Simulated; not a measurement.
# Rb2NaCrF6, a composed functional +U: a self-consistent calculation at fixed positions

Program: an electronic-structure code (development build), plane waves with its own PAW datasets. The cell is a slab in vacuum. It was generated, and needn't be a real material.

## Input

Lengths are in Å, energies in eV and positions fractional. Keys for the starting density, mixing and convergence are left out.

```yaml
crystal:
  lattice:
    - [6.030816, 0.0, 0.0]
    - [3.128799, -5.213699, 0.0]
    - [0.0, 0.0, 20.87844846]
  atoms:
    - { symbol: Rb, position: [0.297559, 0.288415, 0.41949258] }
    - { symbol: Rb, position: [0.929792, 0.981939, 0.53183477] }
    - { symbol: Na, position: [0.604624, 0.648167, 0.47568963] }
    - { symbol: Cr, position: [0.250357, 0.322291, 0.59288163] }
    - { symbol: F, position: [0.80124, 0.304628, 0.41022392] }
    - { symbol: F, position: [0.41628, 0.472725, 0.53903831] }
    - { symbol: F, position: [0.420304, 0.99677, 0.53555136] }
    - { symbol: F, position: [0.795965, 0.802758, 0.41275381] }
    - { symbol: F, position: [0.274741, 0.799102, 0.40711838] }
    - { symbol: F, position: [0.968626, 0.492059, 0.53580616] }
kpoints:
  mp_grid: { grid: [4, 4, 1], shift: [0.5, 0.5, 0.0] }
magnetization:
  spin_polarized: false
scf:
  occupations: { method: fermi_dirac }
  lower_state_search: "off"
hamiltonian:
  pseudopotentials: { kind: paw }
  xc:
    exchange: { pbe: { weight: 1.0, kappa: 0.931, mu: 0.185 } }
    correlation: pbesol
  hubbard:
    projectors: all-electron-ortho-atomic
    sites: [{ species: Cr, l: d, u_eff: 2.28 }]
efield:
  axis: 3
  dipole_correction: true
basis:
  ecutwfc: 420
```

## Result

- Free energy: -16207.6715 eV per cell, -1620.7672 eV per atom (its zero depends on the PAW datasets)
- Energy extrapolated to zero smearing: -16207.5377 eV per cell
- Valence electrons: 83
- k-points at the start of the run: 8
- Spin: not polarised

Electrons near each atom are the smooth valence density's integral over a sphere (radii in Å: Rb 1.40, Na 1.40, Cr 1.40, F 0.96). The spheres may overlap, only waves up to 11 Å⁻¹ are summed, and the values aren't ionic charges.

| Atom | Electrons |
|---|---|
| Rb 1 | 7.45 |
| Rb 2 | 7.45 |
| Na 3 | 8.51 |
| Cr 4 | 13.19 |
| F 5 | 6.53 |
| F 6 | 6.66 |
| F 7 | 6.66 |
| F 8 | 6.53 |
| F 9 | 6.52 |
| F 10 | 6.69 |

Eigenvalues of the Hubbard occupation matrices (for one spin):

- Cr 4 3d: 0.10 0.11 0.14 0.95 0.99

Long-wave Fourier components of the smooth valence density, as the integral over the cell of the density times exp(-iG·r), in electrons:

| h k l | d, Å | Re | Im |
|---|---|---|---|
| 0 0 1 | 20.878 | -74.7 | -2.94 |
| 0 0 2 | 10.439 | 52.9 | 3.98 |
| 0 0 3 | 6.960 | -24.9 | -1.85 |
| 1 1 0 | 5.269 | -12.1 | 0.37 |
| 0 0 4 | 5.220 | -0.60 | -3.43 |
| 0 1 0 | 5.214 | -9.39 | -4.89 |
| 1 0 0 | 5.171 | -4.35 | -9.52 |
| 1 1 1 | 5.109 | 5.68 | -6.30 |
| 1 1 -1 | 5.109 | 15.3 | 7.08 |
| 0 1 1 | 5.058 | 15.8 | 0.60 |
| 0 1 -1 | 5.058 | 1.25 | 6.04 |
| 1 0 1 | 5.019 | 12.3 | 7.68 |
| 1 0 -1 | 5.019 | -3.47 | 7.31 |
| 1 1 2 | 4.704 | 1.87 | 8.49 |

A later search on this cell and these settings reached a state 6.1 meV per atom lower, so the state above isn't the ground state. Spin polarisation was switched off, and a magnetic state may lie much lower.
